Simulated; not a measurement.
# B8Ir6Sc2, r2SCAN: a self-consistent calculation at fixed positions

Program: an electronic-structure code (development build), plane waves with its own PAW datasets. The cell is a known structure type with other elements put in, then strained and with its atoms displaced. It was generated, and needn't be a real material.

## Input

Lengths are in Å, energies in eV and positions fractional. Keys for the starting density, mixing and convergence are left out.

```yaml
crystal:
  lattice:
    - [2.972185, -0.003009, 0.007142]
    - [1.492109, -5.96148, 0.010199]
    - [-0.023771, 0.011032, -9.882808]
  atoms:
    - { symbol: B, position: [0.639735, 0.70682, 0.743721] }
    - { symbol: B, position: [0.352321, 0.284955, 0.256849] }
    - { symbol: Ir, position: [0.181978, 0.600334, 0.39274] }
    - { symbol: Ir, position: [0.771524, 0.4074, 0.895195] }
    - { symbol: Ir, position: [0.781672, 0.396457, 0.601859] }
    - { symbol: Ir, position: [0.203886, 0.586318, 0.100988] }
    - { symbol: B, position: [0.358987, 0.267286, 0.754791] }
    - { symbol: B, position: [0.64577, 0.734407, 0.245386] }
    - { symbol: Sc, position: [0.50051, 0.00189, 0.992132] }
    - { symbol: Sc, position: [0.486046, 0.005341, 0.500244] }
    - { symbol: B, position: [0.143667, 0.696009, 0.89295] }
    - { symbol: B, position: [0.863973, 0.298341, 0.400023] }
    - { symbol: B, position: [0.841293, 0.312438, 0.093913] }
    - { symbol: B, position: [0.148532, 0.721753, 0.611376] }
    - { symbol: Ir, position: [0.016316, 0.984019, 0.757224] }
    - { symbol: Ir, position: [0.987556, 0.017431, 0.251364] }
kpoints:
  mp_grid: { grid: [6, 3, 2], shift: [0.5, 0.0, 0.0] }
magnetization:
  spin_polarized: false
scf:
  occupations: { method: fermi_dirac }
  lower_state_search: "off"
hamiltonian:
  pseudopotentials: { kind: paw }
  xc: r2scan
basis:
  ecutwfc: 500
```

## Result

- Free energy: -77231.7913 eV per cell, -4826.9870 eV per atom (its zero depends on the PAW datasets)
- Energy extrapolated to zero smearing: -77231.6613 eV per cell
- Valence electrons: 148
- k-points at the start of the run: 18
- Spin: not polarised

Electrons near each atom are the smooth valence density's integral over a sphere (radii in Å: B 1.15, Ir 1.40, Sc 1.40). The spheres may overlap, only waves up to 11 Å⁻¹ are summed, and the values aren't ionic charges.

| Atom | Electrons |
|---|---|
| B 1 | 3.08 |
| B 2 | 3.01 |
| Ir 3 | 16.31 |
| Ir 4 | 16.55 |
| Ir 5 | 16.35 |
| Ir 6 | 16.45 |
| B 7 | 3.13 |
| B 8 | 3.09 |
| Sc 9 | 9.76 |
| Sc 10 | 9.78 |
| B 11 | 3.09 |
| B 12 | 3.11 |
| B 13 | 3.12 |
| B 14 | 3.02 |
| Ir 15 | 16.59 |
| Ir 16 | 16.47 |

Long-wave Fourier components of the smooth valence density, as its integral over the cell times exp(-iG·r), in electrons:

| h k l | d, Å | Re | Im |
|---|---|---|---|
| 0 0 1 | 9.883 | 0.82 | 0.73 |
| 0 1 0 | 5.960 | -5.18 | -1.20 |
| 0 1 -1 | 5.109 | -12.2 | -0.49 |
| 0 1 1 | 5.099 | 10.1 | 1.16 |
| 0 0 2 | 4.941 | -2.05 | 2.80 |
| 0 1 -2 | 3.808 | -17.8 | -2.77 |
| 0 1 2 | 3.800 | -19.7 | 0.64 |
| 0 0 3 | 3.294 | -0.26 | 1.06 |
| 0 2 0 | 2.980 | 36.8 | 0.03 |
| 0 1 -3 | 2.886 | -18.9 | -0.69 |
| 1 1 0 | 2.885 | 19.4 | 0.65 |
| 1 0 0 | 2.882 | 16.9 | 0.26 |
| 0 1 3 | 2.880 | 16.3 | 2.47 |
| 0 2 -1 | 2.855 | 26.0 | 0.65 |

This state isn't known to be the ground state.
